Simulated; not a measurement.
# S4Bi4Zr4, a composed functional: a self-consistent calculation at fixed positions

Program: an electronic-structure code (development build), plane waves with its own PAW datasets. The cell is a known structure type with other elements put in, at an estimated volume. It was generated, and needn't be a real material.

## Input

Lengths are in Å, energies in eV and positions fractional. Keys for the starting density, mixing and convergence are left out.

```yaml
crystal:
  lattice:
    - [7.474567, 0.0, 0.0]
    - [0.0, 3.853103, 0.0]
    - [0.0, 0.0, 9.635892]
  atoms:
    - { symbol: S, position: [0.8214, 0.25, 0.9514] }
    - { symbol: S, position: [0.6786, 0.75, 0.4514] }
    - { symbol: S, position: [0.3214, 0.25, 0.5486] }
    - { symbol: S, position: [0.1786, 0.75, 0.0486] }
    - { symbol: Bi, position: [0.13966, 0.25, 0.8677] }
    - { symbol: Bi, position: [0.36034, 0.75, 0.3677] }
    - { symbol: Bi, position: [0.63966, 0.25, 0.6323] }
    - { symbol: Bi, position: [0.86034, 0.75, 0.1323] }
    - { symbol: Zr, position: [0.5194, 0.25, 0.1927] }
    - { symbol: Zr, position: [0.9806, 0.75, 0.6927] }
    - { symbol: Zr, position: [0.0194, 0.25, 0.3073] }
    - { symbol: Zr, position: [0.4806, 0.75, 0.8073] }
kpoints:
  mp_grid: { grid: [3, 5, 2], shift: [0.0, 0.5, 0.0] }
magnetization:
  spin_polarized: false
scf:
  occupations: { method: fermi_dirac }
  lower_state_search: "off"
hamiltonian:
  pseudopotentials: { kind: paw }
  xc: { exchange: r2scan, correlation: pbe }
basis:
  ecutwfc: 500
```

## Result

- Free energy: -70030.9039 eV per cell, -5835.9087 eV per atom (its zero depends on the PAW datasets)
- Energy extrapolated to zero smearing: -70030.7098 eV per cell
- Valence electrons: 132
- k-points at the start of the run: 12
- Spin: not polarised

Electrons near each atom are the smooth valence density's integral over a sphere (radii in Å: S 1.32, Bi 1.40, Zr 1.40). The spheres may overlap, only waves up to 11 Å⁻¹ are summed, and the values aren't ionic charges.

| Atom | Electrons |
|---|---|
| S 1 | 5.46 |
| S 2 | 5.46 |
| S 3 | 5.46 |
| S 4 | 5.46 |
| Bi 5 | 13.11 |
| Bi 6 | 13.11 |
| Bi 7 | 13.11 |
| Bi 8 | 13.11 |
| Zr 9 | 9.89 |
| Zr 10 | 9.89 |
| Zr 11 | 9.89 |
| Zr 12 | 9.89 |

Long-wave Fourier components of the smooth valence density, as its integral over the cell times exp(-iG·r), in electrons:

| h k l | d, Å | Re | Im |
|---|---|---|---|
| 1 0 1 | 5.906 | 15.9 | 0.00 |
| 1 0 -1 | 5.906 | 15.9 | 0.00 |
| 0 0 2 | 4.818 | -16.6 | 0.00 |
| 1 0 2 | 4.050 | 26.2 | 0.00 |
| 1 0 -2 | 4.050 | -26.2 | 0.00 |
| 2 0 0 | 3.737 | 12.3 | 0.00 |
| 0 1 1 | 3.578 | 5.63 | 0.00 |
| 0 1 -1 | 3.578 | -5.63 | 0.00 |
| 2 0 1 | 3.484 | 17.3 | 0.00 |
| 2 0 -1 | 3.484 | -17.3 | 0.00 |
| 1 1 1 | 3.227 | -6.28 | 0.00 |
| 1 1 -1 | 3.227 | -6.28 | 0.00 |
| 1 -1 1 | 3.227 | 6.28 | 0.00 |
| 1 -1 -1 | 3.227 | 6.28 | 0.00 |

This state isn't known to be the ground state.
